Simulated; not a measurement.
# Rb3BrN, a composed functional: a self-consistent calculation at fixed positions

Program: an electronic-structure code (development build), plane waves with its own PAW datasets. The cell is a known structure type with other elements put in, at an estimated volume, with no exact symmetry. It was generated, and needn't be a real material.

## Input

Lengths are in Å, energies in eV and positions fractional. Keys for the starting density, mixing and convergence are left out.

```yaml
crystal:
  lattice:
    - [5.36288832, 0.03727173, 0.03989378]
    - [0.03727173, 5.65568483, 0.01397289]
    - [0.03989378, 0.01397289, 5.5259271]
  atoms:
    - { symbol: Rb, position: [0.456031, 0.476903, 0.997531] }
    - { symbol: Rb, position: [0.007689, 0.516558, 0.50591] }
    - { symbol: Rb, position: [0.539937, 0.001671, 0.579019] }
    - { symbol: Br, position: [0.01371, 0.009751, 0.965827] }
    - { symbol: "N", position: [0.504198, 0.464229, 0.504499] }
kpoints:
  mp_grid: { grid: [4, 3, 3], shift: [0.0, 0.0, 0.5] }
magnetization:
  spin_polarized: false
scf:
  occupations: { method: fermi_dirac, width: 0.0242 }
  lower_state_search: "off"
hamiltonian:
  pseudopotentials: { kind: paw }
  xc: { exchange: rpbe, correlation: none }
basis:
  ecutwfc: 420
```

## Result

- Free energy: -12796.1966 eV per cell, -2559.2393 eV per atom (its zero depends on the PAW datasets)
- Energy extrapolated to zero smearing: -12796.1892 eV per cell
- Valence electrons: 39
- k-points at the start of the run: 19
- Spin: not polarised

Electrons near each atom are the smooth valence density's integral over a sphere (radii in Å: Rb 1.40, Br 1.40, N 1.02). The spheres may overlap, only waves up to 11 Å⁻¹ are summed, and the values aren't ionic charges.

| Atom | Electrons |
|---|---|
| Rb 1 | 7.50 |
| Rb 2 | 7.51 |
| Rb 3 | 7.50 |
| Br 4 | 6.08 |
| N 5 | 4.53 |

Long-wave Fourier components of the smooth valence density, as its integral over the cell times exp(-iG·r), in electrons:

| h k l | d, Å | Re | Im |
|---|---|---|---|
| 0 1 0 | 5.655 | -6.01 | -1.78 |
| 0 0 1 | 5.525 | -5.50 | 4.94 |
| 1 0 0 | 5.362 | -5.77 | -0.83 |
| 0 1 1 | 3.962 | 3.73 | 2.52 |
| 0 1 -1 | 3.943 | 3.55 | -3.82 |
| 1 1 0 | 3.917 | 2.81 | 4.71 |
| 1 0 1 | 3.876 | 1.88 | -4.52 |
| 1 -1 0 | 3.865 | 3.13 | 0.56 |
| 1 0 -1 | 3.820 | 2.91 | -1.28 |
| 1 1 1 | 3.217 | 11.5 | -2.45 |
| 1 -1 1 | 3.178 | 11.8 | -0.66 |
| 1 1 -1 | 3.175 | 12.3 | 0.37 |
| 1 -1 -1 | 3.156 | 12.7 | 2.10 |
| 0 2 0 | 2.828 | 16.7 | 1.36 |

This state isn't known to be the ground state.
